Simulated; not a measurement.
# PrO6C3H2, PBE: a self-consistent calculation at fixed positions

Program: an electronic-structure code (development build), plane waves with its own PAW datasets. The cell is a crystal's, with a point defect. It was generated, and needn't be a real material.

## Input

Lengths are in Å, energies in eV and positions fractional. Keys for the starting density, mixing and convergence are left out.

```yaml
crystal:
  lattice:
    - [5.32249, 2.862429, 1.281003]
    - [-5.560287, 3.210541, 1.424916]
    - [0.182575, -6.116612, 1.451482]
  atoms:
    - { symbol: Pr, position: [0.476339, 0.457633, 0.476809] }
    - { symbol: O, position: [0.382454, 0.391027, 0.792013] }
    - { symbol: O, position: [0.772189, 0.372257, 0.357228] }
    - { symbol: O, position: [0.375152, 0.791186, 0.400534] }
    - { symbol: O, position: [0.06999, 0.026196, 0.814671] }
    - { symbol: O, position: [0.792838, 0.048203, 0.032578] }
    - { symbol: O, position: [0.04905, 0.814525, 0.069935] }
    - { symbol: C, position: [0.068593, 0.072353, 0.60545] }
    - { symbol: C, position: [0.630194, 0.059453, 0.081452] }
    - { symbol: C, position: [0.092012, 0.633599, 0.096763] }
    - { symbol: H, position: [0.858392, 0.861647, 0.327871] }
    - { symbol: H, position: [0.830657, 0.333522, 0.837477] }
kpoints:
  mp_grid: { grid: [5, 5, 5], shift: [0.5, 0.0, 0.0] }
magnetization:
  spin_polarized: false
scf:
  occupations: { method: fermi_dirac }
  lower_state_search: "off"
hamiltonian:
  pseudopotentials: { kind: paw }
  xc: pbe
basis:
  ecutwfc: 420
```

## Result

- Free energy: -11121.7888 eV per cell, -926.8157 eV per atom (its zero depends on the PAW datasets)
- Energy extrapolated to zero smearing: -11121.5271 eV per cell
- Valence electrons: 63
- k-points at the start of the run: 63
- Spin: not polarised

Electrons near each atom are the smooth valence density's integral over a sphere (radii in Å: Pr 1.40, O 0.95, C 1.06, H 0.66). The spheres may overlap, only waves up to 11 Å⁻¹ are summed, and the values aren't ionic charges.

| Atom | Electrons |
|---|---|
| Pr 1 | 10.26 |
| O 2 | 5.77 |
| O 3 | 5.69 |
| O 4 | 5.77 |
| O 5 | 5.68 |
| O 6 | 6.06 |
| O 7 | 5.79 |
| C 8 | 4.50 |
| C 9 | 5.05 |
| C 10 | 4.66 |
| H 11 | 0.90 |
| H 12 | 0.77 |

Long-wave Fourier components of the smooth valence density, as its integral over the cell times exp(-iG·r), in electrons:

| h k l | d, Å | Re | Im |
|---|---|---|---|
| 0 1 -1 | 5.468 | 8.17 | 0.62 |
| 1 -1 0 | 5.431 | 8.52 | -2.23 |
| 1 0 -1 | 5.171 | 7.99 | 2.15 |
| 0 1 0 | 3.832 | 1.60 | -1.68 |
| 0 0 1 | 3.815 | 0.69 | -2.72 |
| 1 0 0 | 3.731 | 0.44 | -1.34 |
| 1 -2 1 | 3.206 | -4.60 | -0.98 |
| 1 -1 1 | 3.125 | -3.90 | 15.5 |
| 1 -1 -1 | 3.119 | -2.18 | -14.1 |
| 1 1 -2 | 3.046 | -6.43 | 0.40 |
| 1 1 -1 | 3.040 | -3.65 | 14.0 |
| 2 -1 -1 | 3.027 | -9.14 | -3.55 |
| 1 -2 0 | 2.751 | -2.14 | 10.8 |
| 0 2 -2 | 2.734 | 13.5 | -2.21 |

This state isn't known to be the ground state.
